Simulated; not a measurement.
# I2Sb2Te2, PBE: a self-consistent calculation at fixed positions

Program: an electronic-structure code (development build), plane waves with its own PAW datasets. The cell is a crystal's, with a point defect. It was generated, and needn't be a real material.

## Input

Lengths are in Å, energies in eV and positions fractional. Keys for the starting density, mixing and convergence are left out.

```yaml
crystal:
  lattice:
    - [7.452793, 0.078892, 0.118244]
    - [0.526362, 5.981893, 4.127889]
    - [-1.109094, -0.90942, 3.919941]
  atoms:
    - { symbol: I, position: [0.771865, 0.466554, 0.723988] }
    - { symbol: Sb, position: [0.228838, 0.483463, 0.467718] }
    - { symbol: Te, position: [0.099173, 0.250069, 0.919015] }
    - { symbol: Te, position: [0.944402, 0.735878, 0.12225] }
    - { symbol: I, position: [0.626509, 0.178678, 0.153062] }
    - { symbol: Sb, position: [0.375682, 0.783429, 0.745246] }
kpoints:
  mp_grid: { grid: [3, 3, 5], shift: [0.5, 0.5, 0.5] }
magnetization:
  spin_polarized: true
scf:
  occupations: { method: fermi_dirac }
hamiltonian:
  pseudopotentials: { kind: paw }
  xc: pbe
total_charge: 1
basis:
  ecutwfc: 420
```

## Result

- Free energy: -41958.9414 eV per cell, -6993.1569 eV per atom (its zero depends on the PAW datasets)
- Energy extrapolated to zero smearing: -41958.8779 eV per cell
- Valence electrons: 95
- k-points at the start of the run: 23
- Spin: collinear, with every site's spin moment under 0.01 μB

Electrons near each atom are the smooth valence density's integral over a sphere (radii in Å: I 1.40, Sb 1.40, Te 1.40). The spheres may overlap, only waves up to 11 Å⁻¹ are summed, and the values aren't ionic charges.

| Atom | Electrons |
|---|---|
| I 1 | 15.04 |
| Sb 2 | 13.28 |
| Te 3 | 14.16 |
| Te 4 | 14.09 |
| I 5 | 14.99 |
| Sb 6 | 12.75 |

Long-wave Fourier components of the smooth valence density, as its integral over the cell times exp(-iG·r), in electrons:

| h k l | d, Å | Re | Im |
|---|---|---|---|
| 1 0 0 | 7.078 | 8.66 | -0.13 |
| 0 1 0 | 6.742 | -19.7 | -5.26 |
| 1 1 0 | 5.428 | -3.65 | 2.30 |
| 1 -1 0 | 4.473 | -16.4 | -0.70 |
| 0 1 1 | 3.959 | 10.8 | -17.9 |
| 1 0 -1 | 3.826 | 2.74 | 12.5 |
| 1 -1 -1 | 3.806 | 10.1 | -8.48 |
| 0 0 1 | 3.751 | 11.9 | 7.75 |
| 2 0 0 | 3.539 | -9.13 | -4.31 |
| 2 1 0 | 3.414 | -16.7 | 4.19 |
| 0 2 0 | 3.371 | -16.5 | -0.10 |
| 1 2 0 | 3.298 | 3.01 | 6.65 |
| 1 1 1 | 3.187 | 34.1 | 1.64 |
| 0 2 1 | 3.154 | -44.6 | -1.99 |

This state isn't known to be the ground state.
